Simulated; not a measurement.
# AuCu3, LDA: a self-consistent calculation at fixed positions

Program: an electronic-structure code (development build), plane waves with its own PAW datasets. The cell is a known structure type with other elements put in, then strained and with its atoms displaced. It was generated, and needn't be a real material.

## Input

Lengths are in Å, energies in eV and positions fractional. Keys for the starting density, mixing and convergence are left out.

```yaml
crystal:
  lattice:
    - [3.915172, -0.013423, -0.001284]
    - [-0.013423, 3.879576, -0.02686]
    - [-0.001284, -0.02686, 3.957509]
  atoms:
    - { symbol: Au, position: [0.000668, 0.038456, 0.026541] }
    - { symbol: Cu, position: [0.972499, 0.515084, 0.483743] }
    - { symbol: Cu, position: [0.473615, 0.002053, 0.5104] }
    - { symbol: Cu, position: [0.534429, 0.472388, 0.009829] }
kpoints:
  mp_grid: { grid: [5, 5, 5], shift: [0.0, 0.0, 0.0] }
magnetization:
  spin_polarized: false
scf:
  occupations: { method: fermi_dirac }
  lower_state_search: "off"
hamiltonian:
  pseudopotentials: { kind: paw }
  xc: lda
basis:
  ecutwfc: 420
```

## Result

- Free energy: -32531.1516 eV per cell, -8132.7879 eV per atom (its zero depends on the PAW datasets)
- Energy extrapolated to zero smearing: -32531.1175 eV per cell
- Valence electrons: 76
- k-points at the start of the run: 63
- Spin: not polarised

Electrons near each atom are the smooth valence density's integral over a sphere (radii in Å: Au 1.40, Cu 1.40). The spheres may overlap, only waves up to 11 Å⁻¹ are summed, and the values aren't ionic charges.

| Atom | Electrons |
|---|---|
| Au 1 | 17.88 |
| Cu 2 | 18.44 |
| Cu 3 | 18.37 |
| Cu 4 | 18.48 |

Long-wave Fourier components of the smooth valence density, as its integral over the cell times exp(-iG·r), in electrons:

| h k l | d, Å | Re | Im |
|---|---|---|---|
| 0 0 1 | 3.957 | -2.03 | -3.96 |
| 1 0 0 | 3.915 | -1.59 | 3.51 |
| 0 1 0 | 3.879 | -2.08 | -4.84 |
| 0 1 -1 | 2.789 | -3.05 | -7.60 |
| 1 0 -1 | 2.784 | -3.48 | 6.16 |
| 1 0 1 | 2.782 | -2.32 | -0.40 |
| 1 -1 0 | 2.765 | -3.83 | -8.98 |
| 0 1 1 | 2.751 | -3.97 | -4.64 |
| 1 1 0 | 2.746 | -3.35 | -6.43 |
| 1 -1 1 | 2.277 | 43.8 | 1.08 |
| 1 1 -1 | 2.267 | 45.5 | 1.96 |
| 1 -1 -1 | 2.257 | 43.8 | 4.36 |
| 1 1 1 | 2.245 | 44.4 | -1.35 |
| 0 0 2 | 1.979 | 39.9 | -2.82 |

This state isn't known to be the ground state.
